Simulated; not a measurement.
# Eu2Ba2H2, PBE +U: a self-consistent calculation at fixed positions

Program: an electronic-structure code (development build), plane waves with its own PAW datasets. The cell is a known structure type with other elements put in, at an estimated volume. It was generated, and needn't be a real material.

## Input

Lengths are in Å, energies in eV and positions fractional. Keys for the starting density, mixing and convergence are left out.

```yaml
crystal:
  lattice:
    - [4.62590965, 0.0, 0.0]
    - [0.0, 4.62590965, 0.0]
    - [0.0, 0.0, 7.54313247]
  atoms:
    - { symbol: Eu, position: [0.25, 0.25, 0.6556], spin: 7.0 }
    - { symbol: Eu, position: [0.75, 0.75, 0.3444], spin: 7.0 }
    - { symbol: Ba, position: [0.25, 0.25, 0.196] }
    - { symbol: Ba, position: [0.75, 0.75, 0.804] }
    - { symbol: H, position: [0.75, 0.25, 0.0] }
    - { symbol: H, position: [0.25, 0.75, 0.0] }
kpoints:
  mp_grid: { grid: [4, 4, 3], shift: [0.0, 0.0, 0.5] }
magnetization:
  spin_polarized: true
scf:
  occupations: { method: cold, width: 0.0168 }
hamiltonian:
  pseudopotentials: { kind: paw }
  xc: pbe
  hubbard:
    projectors: all-electron-ortho-atomic
    sites: [{ species: Eu, l: f, u_eff: 4.15 }]
basis:
  ecutwfc: 420
```

## Result

- Free energy: -29462.5173 eV per cell, -4910.4196 eV per atom (its zero depends on the PAW datasets)
- Energy extrapolated to zero smearing: -29462.5172 eV per cell
- Valence electrons: 56
- k-points at the start of the run: 12
- Spin: collinear
- Total spin moment of the cell: about 16.0 μB

Electrons near each atom are the smooth valence density's integral over a sphere (radii in Å: Eu 1.40, Ba 1.40, H 0.66). The spheres may overlap, only waves up to 11 Å⁻¹ are summed, and the values aren't ionic charges. The spin moments are the program's own, from other spheres that don't overlap.

| Atom | Electrons | Spin moment, μB |
|---|---|---|
| Eu 1 | 14.90 | 7.16 |
| Eu 2 | 14.90 | 7.16 |
| Ba 3 | 7.46 | 0.10 |
| Ba 4 | 7.46 | 0.10 |
| H 5 | 0.59 | 0.03 |
| H 6 | 0.59 | 0.03 |

Long-wave Fourier components of the smooth valence density, as its integral over the cell times exp(-iG·r), in electrons:

| h k l | d, Å | Re | Im |
|---|---|---|---|
| 0 0 1 | 7.543 | -9.67 | 0.00 |
| 0 1 1 | 3.943 | 10.1 | 0.00 |
| 0 1 -1 | 3.943 | -10.1 | 0.00 |
| 1 0 1 | 3.943 | 10.1 | 0.00 |
| 1 0 -1 | 3.943 | -10.1 | 0.00 |
| 0 0 2 | 3.772 | -14.1 | 0.00 |
| 1 1 0 | 3.271 | -27.0 | 0.00 |
| 1 -1 0 | 3.271 | 27.0 | 0.00 |
| 1 1 1 | 3.001 | 9.98 | 0.00 |
| 1 1 -1 | 3.001 | 9.98 | 0.00 |
| 1 -1 1 | 3.001 | -9.98 | 0.00 |
| 1 -1 -1 | 3.001 | -9.98 | 0.00 |
| 0 1 2 | 2.923 | -21.7 | 0.00 |
| 0 1 -2 | 2.923 | 21.7 | 0.00 |

This state isn't known to be the ground state.
